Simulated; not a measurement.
# La4Ni2O8, PBE +U: a self-consistent calculation at fixed positions

Program: an electronic-structure code (development build), plane waves with its own PAW datasets. The cell matches entry 2002186 of the Crystallography Open Database, at 1.001 times its volume per atom.

## Input

Lengths are in Å, energies in eV and positions fractional. Keys for the starting density, mixing and convergence are left out.

```yaml
crystal:
  lattice:
    - [0.0, 3.87695251, 0.0]
    - [1.93847626, -1.93847626, 6.3430584]
    - [-3.87695251, 0.0, 12.6861168]
  atoms:
    - { symbol: La, position: [0.18125, 0.3625, 0.18125] }
    - { symbol: La, position: [0.68125, 0.3625, 0.68125] }
    - { symbol: La, position: [0.31875, 0.6375, 0.31875] }
    - { symbol: La, position: [0.81875, 0.6375, 0.81875] }
    - { symbol: Ni, position: [0.0, 0.0, 0.0], spin: 2.0 }
    - { symbol: Ni, position: [0.5, 0.0, 0.5], spin: -2.0 }
    - { symbol: O, position: [0.0, 0.0, 0.5] }
    - { symbol: O, position: [0.5, 0.0, 0.0] }
    - { symbol: O, position: [0.25, 0.5, 0.75] }
    - { symbol: O, position: [0.75, 0.5, 0.25] }
    - { symbol: O, position: [0.08985, 0.1797, 0.08985] }
    - { symbol: O, position: [0.58985, 0.1797, 0.58985] }
    - { symbol: O, position: [0.41015, 0.8203, 0.41015] }
    - { symbol: O, position: [0.91015, 0.8203, 0.91015] }
kpoints:
  mp_grid: { grid: [5, 5, 3], shift: [0.0, 0.0, 0.0] }
magnetization:
  spin_polarized: true
scf:
  occupations: { method: fermi_dirac }
hamiltonian:
  pseudopotentials: { kind: paw }
  xc: pbe
  hubbard:
    projectors: all-electron-ortho-atomic
    sites: [{ species: Ni, l: d, u_eff: 6.39 }]
basis:
  ecutwfc: 420
```

## Result

- Free energy: -41232.7506 eV per cell, -2945.1965 eV per atom (its zero depends on the PAW datasets)
- Energy extrapolated to zero smearing: -41232.7505 eV per cell
- Valence electrons: 128
- k-points at the start of the run: 24
- Spin: collinear
- Total spin moment of the cell: about 0.0 μB

Electrons near each atom are the smooth valence density's integral over a sphere (radii in Å: La 1.40, Ni 1.38, O 0.95). The spheres may overlap, only waves up to 11 Å⁻¹ are summed, and the values aren't ionic charges. The spin moments are the program's own, from other spheres that don't overlap.

| Atom | Electrons | Spin moment, μB |
|---|---|---|
| La 1 | 8.21 | 0.00 |
| La 2 | 8.21 | 0.00 |
| La 3 | 8.21 | 0.00 |
| La 4 | 8.21 | 0.00 |
| Ni 5 | 18.15 | 1.63 |
| Ni 6 | 18.15 | -1.63 |
| O 7 | 5.76 | -0.06 |
| O 8 | 5.76 | 0.06 |
| O 9 | 5.76 | 0.00 |
| O 10 | 5.76 | 0.00 |
| O 11 | 5.62 | 0.04 |
| O 12 | 5.62 | -0.04 |
| O 13 | 5.62 | -0.04 |
| O 14 | 5.62 | 0.04 |

Long-wave Fourier components of the smooth valence density, as its integral over the cell times exp(-iG·r), in electrons:

| h k l | d, Å | Re | Im |
|---|---|---|---|
| 0 1 2 | 6.343 | 36.4 | 0.00 |
| 0 1 0 | 3.708 | 23.7 | 0.00 |
| 0 0 2 | 3.708 | 23.7 | 0.00 |
| 1 0 1 | 3.708 | 23.8 | 0.00 |
| 1 -1 -1 | 3.708 | 23.8 | 0.00 |
| 0 2 4 | 3.171 | 26.1 | 0.00 |
| 0 2 2 | 2.858 | 21.9 | 0.00 |
| 0 1 4 | 2.858 | 21.9 | 0.00 |
| 1 1 3 | 2.858 | 21.9 | 0.00 |
| 1 -2 -3 | 2.858 | 21.9 | 0.00 |
| 1 -1 1 | 2.741 | 39.6 | 0.00 |
| 1 0 -1 | 2.741 | 39.6 | 0.00 |
| 1 1 1 | 2.517 | -3.31 | 0.00 |
| 1 -2 -1 | 2.517 | -3.31 | 0.00 |

This state isn't known to be the ground state.
